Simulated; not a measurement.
# CuSnLi2S4, r2SCAN: a self-consistent calculation at fixed positions

Program: an electronic-structure code (development build), plane waves with its own PAW datasets. The cell is a known structure type with other elements put in, at an estimated volume. It was generated, and needn't be a real material.

## Input

Lengths are in Å, energies in eV and positions fractional. Keys for the starting density, mixing and convergence are left out.

```yaml
crystal:
  lattice:
    - [4.31780916, 4.38246913, 0.0]
    - [4.31780916, -4.38246913, 0.0]
    - [4.32441527, 0.0, -4.350158]
  atoms:
    - { symbol: Cu, position: [0.0054, 0.9946, 0.5] }
    - { symbol: Sn, position: [0.25505, 0.74495, 0.0] }
    - { symbol: Li, position: [0.7966, 0.2034, 0.0] }
    - { symbol: Li, position: [0.5373, 0.4627, 0.5] }
    - { symbol: S, position: [0.6156, 0.8502, 0.9741] }
    - { symbol: S, position: [0.1498, 0.3844, 0.0259] }
    - { symbol: S, position: [0.3335, 0.0803, 0.5618] }
    - { symbol: S, position: [0.9197, 0.6665, 0.4382] }
kpoints:
  mp_grid: { grid: [4, 4, 4], shift: [0.5, 0.5, 0.0] }
magnetization:
  spin_polarized: true
scf:
  occupations: { method: gaussian, width: 0.0525 }
hamiltonian:
  pseudopotentials: { kind: paw }
  xc: r2scan
basis:
  ecutwfc: 500
```

## Result

- Free energy: -16708.3446 eV per cell, -2088.5431 eV per atom (its zero depends on the PAW datasets)
- Energy extrapolated to zero smearing: -16708.3446 eV per cell
- Valence electrons: 63
- k-points at the start of the run: 22
- Spin: collinear
- Total spin moment of the cell: about 1.0 μB

Electrons near each atom are the smooth valence density's integral over a sphere (radii in Å: Cu 1.40, Sn 1.40, Li 1.40, S 1.32). The spheres may overlap, only waves up to 11 Å⁻¹ are summed, and the values aren't ionic charges. The spin moments are the program's own, from other spheres that don't overlap.

| Atom | Electrons | Spin moment, μB |
|---|---|---|
| Cu 1 | 18.56 | 0.45 |
| Sn 2 | 13.00 | 0.00 |
| Li 3 | 2.43 | 0.00 |
| Li 4 | 2.70 | 0.00 |
| S 5 | 5.53 | 0.08 |
| S 6 | 5.53 | 0.08 |
| S 7 | 5.52 | 0.08 |
| S 8 | 5.52 | 0.08 |

Long-wave Fourier components of the smooth valence density, as its integral over the cell times exp(-iG·r), in electrons:

| h k l | d, Å | Re | Im |
|---|---|---|---|
| 1 0 1 | 5.025 | -15.4 | -11.2 |
| 0 1 1 | 5.025 | -15.4 | 11.2 |
| 0 1 0 | 5.020 | 16.0 | 11.3 |
| 1 0 0 | 5.020 | 16.0 | -11.3 |
| 1 -1 0 | 4.383 | 6.84 | -0.29 |
| 0 0 1 | 4.350 | -5.72 | 0.00 |
| 1 1 1 | 4.318 | -5.77 | 0.00 |
| 1 -1 1 | 3.087 | -25.4 | 14.1 |
| 1 -1 -1 | 3.087 | -25.4 | 14.1 |
| 0 2 1 | 3.076 | -26.6 | 7.32 |
| 2 0 1 | 3.076 | -26.6 | -7.32 |
| 1 1 2 | 3.067 | 16.4 | 0.00 |
| 1 1 0 | 3.062 | 16.4 | 0.00 |
| 1 -2 -1 | 2.638 | -12.5 | 5.06 |

This state isn't known to be the ground state.
